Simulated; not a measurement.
# Cs2MgKF6, r2SCAN: a self-consistent calculation at fixed positions

Program: an electronic-structure code (development build), plane waves with its own PAW datasets. The cell is a known structure type with other elements put in, then strained and with its atoms displaced. It was generated, and needn't be a real material.

## Input

Lengths are in Å, energies in eV and positions fractional. Keys for the starting density, mixing and convergence are left out.

```yaml
crystal:
  lattice:
    - [0.109167, 4.72061, 4.594631]
    - [4.653444, 0.099068, 4.604729]
    - [4.577378, 4.654642, 0.175134]
  atoms:
    - { symbol: Cs, position: [0.258829, 0.272146, 0.242204] }
    - { symbol: Cs, position: [0.757921, 0.730279, 0.775083] }
    - { symbol: Mg, position: [0.991696, 0.999382, 0.998295] }
    - { symbol: K, position: [0.527258, 0.485698, 0.488316] }
    - { symbol: F, position: [0.792882, 0.237761, 0.213641] }
    - { symbol: F, position: [0.229979, 0.755895, 0.2112] }
    - { symbol: F, position: [0.213519, 0.760694, 0.803862] }
    - { symbol: F, position: [0.802179, 0.21473, 0.778289] }
    - { symbol: F, position: [0.227617, 0.193321, 0.805397] }
    - { symbol: F, position: [0.778207, 0.778748, 0.232729] }
kpoints:
  mp_grid: { grid: [4, 4, 4], shift: [0.5, 0.5, 0.5] }
magnetization:
  spin_polarized: false
scf:
  occupations: { method: methfessel_paxton, width: 0.0586 }
  lower_state_search: "off"
hamiltonian:
  pseudopotentials: { kind: paw }
  xc: r2scan
basis:
  ecutwfc: 500
```

## Result

- Free energy: -19710.7360 eV per cell, -1971.0736 eV per atom (its zero depends on the PAW datasets)
- Energy extrapolated to zero smearing: -19710.7341 eV per cell
- Valence electrons: 79
- k-points at the start of the run: 32
- Spin: not polarised

Electrons near each atom are the smooth valence density's integral over a sphere (radii in Å: Cs 1.40, Mg 1.40, K 1.40, F 0.96). The spheres may overlap, only waves up to 11 Å⁻¹ are summed, and the values aren't ionic charges.

| Atom | Electrons |
|---|---|
| Cs 1 | 6.69 |
| Cs 2 | 6.68 |
| Mg 3 | 9.94 |
| K 4 | 7.90 |
| F 5 | 6.68 |
| F 6 | 6.65 |
| F 7 | 6.67 |
| F 8 | 6.71 |
| F 9 | 6.66 |
| F 10 | 6.70 |

Long-wave Fourier components of the smooth valence density, as its integral over the cell times exp(-iG·r), in electrons:

| h k l | d, Å | Re | Im |
|---|---|---|---|
| 1 1 1 | 5.425 | 9.76 | 0.49 |
| 0 1 0 | 5.271 | 5.95 | -0.14 |
| 1 0 0 | 5.252 | 9.74 | 1.30 |
| 0 0 1 | 5.152 | 12.0 | -0.96 |
| 1 0 1 | 4.636 | 18.1 | -0.93 |
| 0 1 1 | 4.558 | 17.6 | 3.67 |
| 1 1 0 | 4.507 | 18.1 | -0.57 |
| 2 1 1 | 3.291 | 10.3 | -0.78 |
| 1 2 1 | 3.272 | 9.28 | 1.82 |
| 1 1 2 | 3.260 | 10.4 | -1.43 |
| 1 -1 0 | 3.240 | 9.27 | -0.20 |
| 0 1 -1 | 3.175 | 9.64 | -1.71 |
| 1 0 -1 | 3.142 | 9.87 | -3.89 |
| 2 1 2 | 2.828 | -2.00 | 1.17 |

This state isn't known to be the ground state.
